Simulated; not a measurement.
# P3Ag3Ca3, r2SCAN: a self-consistent calculation at fixed positions

Program: an electronic-structure code (development build), plane waves with its own PAW datasets. The cell is a slab in vacuum. It was generated, and needn't be a real material.

## Input

Lengths are in Å, energies in eV and positions fractional. Keys for the starting density, mixing and convergence are left out.

```yaml
crystal:
  lattice:
    - [6.972822, 0.0, 0.0]
    - [-3.115497, 6.325395, 0.0]
    - [0.0, 0.0, 19.50914904]
  atoms:
    - { symbol: P, position: [0.300607, 0.690676, 0.5599589] }
    - { symbol: P, position: [0.684557, 0.364918, 0.56430698] }
    - { symbol: Ag, position: [0.251666, 0.044309, 0.55588657] }
    - { symbol: Ag, position: [0.771917, 0.814932, 0.54158622] }
    - { symbol: Ag, position: [0.940978, 0.180362, 0.56330135] }
    - { symbol: Ca, position: [0.61259, 0.012374, 0.43569302] }
    - { symbol: Ca, position: [0.453974, 0.413108, 0.46361586] }
    - { symbol: Ca, position: [0.947782, 0.552611, 0.45393711] }
    - { symbol: P, position: [0.996591, 0.034974, 0.45181139] }
kpoints:
  mp_grid: { grid: [3, 3, 1], shift: [0.0, 0.5, 0.0] }
magnetization:
  spin_polarized: false
scf:
  occupations: { method: fermi_dirac, width: 0.0221 }
  lower_state_search: "off"
hamiltonian:
  pseudopotentials: { kind: paw }
  xc: r2scan
efield:
  axis: 3
  dipole_correction: true
basis:
  ecutwfc: 500
```

## Result

- Free energy: -30552.2976 eV per cell, -3394.6997 eV per atom (its zero depends on the PAW datasets)
- Energy extrapolated to zero smearing: -30552.2937 eV per cell
- Valence electrons: 102
- k-points at the start of the run: 5
- Spin: not polarised

Electrons near each atom are the smooth valence density's integral over a sphere (radii in Å: P 1.39, Ag 1.40, Ca 1.40). The spheres may overlap, only waves up to 11 Å⁻¹ are summed, and the values aren't ionic charges.

| Atom | Electrons |
|---|---|
| P 1 | 4.09 |
| P 2 | 4.30 |
| Ag 3 | 18.01 |
| Ag 4 | 18.24 |
| Ag 5 | 18.20 |
| Ca 6 | 8.44 |
| Ca 7 | 8.48 |
| Ca 8 | 8.43 |
| P 9 | 4.54 |

Long-wave Fourier components of the smooth valence density, as its integral over the cell times exp(-iG·r), in electrons:

| h k l | d, Å | Re | Im |
|---|---|---|---|
| 0 0 1 | 19.509 | -94.8 | 12.2 |
| 0 0 2 | 9.755 | 75.2 | -22.0 |
| 0 0 3 | 6.503 | -48.1 | 27.8 |
| 0 1 0 | 6.325 | 23.6 | -7.00 |
| 1 0 0 | 6.255 | 12.9 | 11.7 |
| 0 1 1 | 6.017 | -19.1 | 13.7 |
| 0 1 -1 | 6.017 | -24.2 | -1.98 |
| 1 0 1 | 5.957 | -10.4 | -4.88 |
| 1 0 -1 | 5.957 | -13.3 | -17.2 |
| 1 -1 0 | 5.953 | 15.9 | 2.61 |
| 1 -1 1 | 5.694 | -17.0 | 3.56 |
| 1 -1 -1 | 5.694 | -14.3 | -7.77 |
| 0 1 2 | 5.307 | 11.9 | -17.6 |
| 0 1 -2 | 5.307 | 20.4 | 12.0 |

This state isn't known to be the ground state.
